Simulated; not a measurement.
# F6CoSn, PBE +U: a self-consistent calculation at fixed positions

Program: an electronic-structure code (development build), plane waves with its own PAW datasets. The cell is strained, with displaced atoms. It was generated, and needn't be a real material.

## Input

Lengths are in Å, energies in eV and positions fractional. Keys for the starting density, mixing and convergence are left out.

```yaml
crystal:
  lattice:
    - [5.183689, 0.086324, -0.032102]
    - [-2.517085, 4.530443, 0.074903]
    - [-0.07845, -2.988501, 4.552027]
  atoms:
    - { symbol: F, position: [0.432821, 0.271382, 0.243647] }
    - { symbol: F, position: [0.998292, 0.421397, 0.25494] }
    - { symbol: F, position: [0.832044, 0.812069, 0.213813] }
    - { symbol: F, position: [0.573991, 0.782111, 0.722562] }
    - { symbol: F, position: [0.958059, 0.554214, 0.730141] }
    - { symbol: F, position: [0.189375, 0.170212, 0.754752] }
    - { symbol: Co, position: [0.503571, 0.973819, 0.471852] }
    - { symbol: Sn, position: [0.018488, 0.046941, 0.019537] }
kpoints:
  mp_grid: { grid: [4, 5, 4], shift: [0.0, 0.5, 0.0] }
magnetization:
  spin_polarized: true
  magnetic_field: -12.88
scf:
  occupations: { method: gaussian, width: 0.0931 }
hamiltonian:
  pseudopotentials: { kind: paw }
  xc: pbe
  hubbard:
    projectors: all-electron-ortho-atomic
    sites: [{ species: Co, l: d, u_eff: 1.91 }]
basis:
  ecutwfc: 420
```

## Result

- Free energy: -15998.0769 eV per cell, -1999.7596 eV per atom (its zero depends on the PAW datasets)
- Energy extrapolated to zero smearing: -15998.0769 eV per cell
- Valence electrons: 73
- k-points at the start of the run: 42
- Spin: collinear
- Total spin moment of the cell: about -3.0 μB

Electrons near each atom are the smooth valence density's integral over a sphere (radii in Å: F 0.96, Co 1.39, Sn 1.40). The spheres may overlap, only waves up to 11 Å⁻¹ are summed, and the values aren't ionic charges. The spin moments are the program's own, from other spheres that don't overlap.

| Atom | Electrons | Spin moment, μB |
|---|---|---|
| F 1 | 6.73 | -0.01 |
| F 2 | 6.77 | -0.01 |
| F 3 | 6.72 | -0.02 |
| F 4 | 6.67 | -0.05 |
| F 5 | 6.66 | -0.03 |
| F 6 | 6.73 | -0.02 |
| Co 7 | 15.38 | -2.65 |
| Sn 8 | 13.22 | 0.00 |

Eigenvalues of the Hubbard occupation matrices (spin up; spin down):

- Co 7 3d: 0.03 0.06 0.10 1.00 1.00; 1.00 1.00 1.00 1.00 1.00

Long-wave Fourier components of the smooth valence density, as the integral over the cell of the density times exp(-iG·r), in electrons:

| h k l | d, Å | Re | Im |
|---|---|---|---|
| 0 0 1 | 4.590 | -3.97 | -3.63 |
| 1 0 0 | 4.342 | 2.47 | 0.76 |
| 0 1 -1 | 4.304 | 3.39 | -4.29 |
| 1 -1 0 | 4.260 | 2.80 | 2.89 |
| 0 1 0 | 3.855 | 16.9 | -1.18 |
| 1 0 -1 | 3.807 | 19.0 | -1.65 |
| 1 -1 1 | 3.694 | 20.1 | -1.83 |
| 1 -1 -1 | 2.754 | 24.1 | -1.98 |
| 1 0 1 | 2.752 | 22.9 | -0.38 |
| 0 1 -2 | 2.716 | 19.4 | -1.11 |
| 1 1 -1 | 2.666 | 5.15 | 1.63 |
| 2 -1 0 | 2.591 | 7.39 | -5.24 |
| 1 -2 1 | 2.589 | 3.65 | 2.08 |
| 0 1 1 | 2.387 | -8.06 | -4.82 |

This state isn't known to be the ground state.
